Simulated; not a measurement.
# Sn4Nb10Si2, r2SCAN: a self-consistent calculation at fixed positions

Program: an electronic-structure code (development build), plane waves with its own PAW datasets. The cell is a slab in vacuum. It was generated, and needn't be a real material.

## Input

Lengths are in Å, energies in eV and positions fractional. Keys for the starting density, mixing and convergence are left out.

```yaml
crystal:
  lattice:
    - [7.946232, 0.0, 0.0]
    - [-1.131612, -7.595668, 0.0]
    - [0.0, 0.0, 12.608565]
  atoms:
    - { symbol: Sn, position: [0.827071, 0.566545, 0.075043] }
    - { symbol: Sn, position: [0.407212, 0.323242, 0.241688] }
    - { symbol: Sn, position: [0.007419, 0.684162, 0.317039] }
    - { symbol: Sn, position: [0.45816, 0.885481, 0.14988] }
    - { symbol: Nb, position: [0.145604, 0.015543, 0.272434] }
    - { symbol: Nb, position: [0.736715, 0.832419, 0.205938] }
    - { symbol: Nb, position: [0.691051, 0.182476, 0.116944] }
    - { symbol: Nb, position: [0.059847, 0.329908, 0.167132] }
    - { symbol: Nb, position: [0.719965, 0.408107, 0.289469] }
    - { symbol: Nb, position: [0.555944, 0.051994, 0.362066] }
    - { symbol: Nb, position: [0.102331, 0.77254, 0.085069] }
    - { symbol: Nb, position: [0.263473, 0.150214, 0.03234] }
    - { symbol: Nb, position: [0.463718, 0.503983, 0.087697] }
    - { symbol: Nb, position: [0.383023, 0.671091, 0.291974] }
    - { symbol: Si, position: [0.836715, 0.168323, 0.293548] }
    - { symbol: Si, position: [0.958408, 0.036241, 0.092766] }
kpoints:
  mp_grid: { grid: [3, 3, 1], shift: [0.0, 0.0, 0.0] }
magnetization:
  spin_polarized: false
scf:
  occupations: { method: fermi_dirac }
  lower_state_search: "off"
hamiltonian:
  pseudopotentials: { kind: paw }
  xc: r2scan
basis:
  ecutwfc: 500
```

## Result

- Free energy: -71052.9093 eV per cell, -4440.8068 eV per atom (its zero depends on the PAW datasets)
- Energy extrapolated to zero smearing: -71052.6467 eV per cell
- Valence electrons: 194
- k-points at the start of the run: 5
- Spin: not polarised

Electrons near each atom are the smooth valence density's integral over a sphere (radii in Å: Sn 1.40, Nb 1.40, Si 1.40). The spheres may overlap, only waves up to 11 Å⁻¹ are summed, and the values aren't ionic charges.

| Atom | Electrons |
|---|---|
| Sn 1 | 12.57 |
| Sn 2 | 12.81 |
| Sn 3 | 12.40 |
| Sn 4 | 12.82 |
| Nb 5 | 11.20 |
| Nb 6 | 11.43 |
| Nb 7 | 11.39 |
| Nb 8 | 11.32 |
| Nb 9 | 11.60 |
| Nb 10 | 11.20 |
| Nb 11 | 11.33 |
| Nb 12 | 11.17 |
| Nb 13 | 11.31 |
| Nb 14 | 11.27 |
| Si 15 | 4.08 |
| Si 16 | 3.84 |

Long-wave Fourier components of the smooth valence density, as its integral over the cell times exp(-iG·r), in electrons:

| h k l | d, Å | Re | Im |
|---|---|---|---|
| 0 0 1 | 12.609 | 53.6 | -141 |
| 1 0 0 | 7.859 | -11.1 | -0.32 |
| 0 1 0 | 7.596 | 0.96 | 0.94 |
| 1 0 1 | 6.670 | 5.22 | 5.81 |
| 1 0 -1 | 6.670 | -0.35 | -14.4 |
| 0 1 1 | 6.506 | -2.08 | -3.86 |
| 0 1 -1 | 6.506 | -7.54 | -2.77 |
| 0 0 2 | 6.304 | -43.6 | -40.5 |
| 1 -1 0 | 5.915 | -5.14 | -22.8 |
| 1 -1 1 | 5.355 | 1.39 | -1.36 |
| 1 -1 -1 | 5.355 | 21.3 | -13.3 |
| 1 1 0 | 5.099 | -2.73 | 1.42 |
| 1 0 2 | 4.918 | 8.30 | -3.26 |
| 1 0 -2 | 4.918 | 4.80 | -2.69 |

This state isn't known to be the ground state.
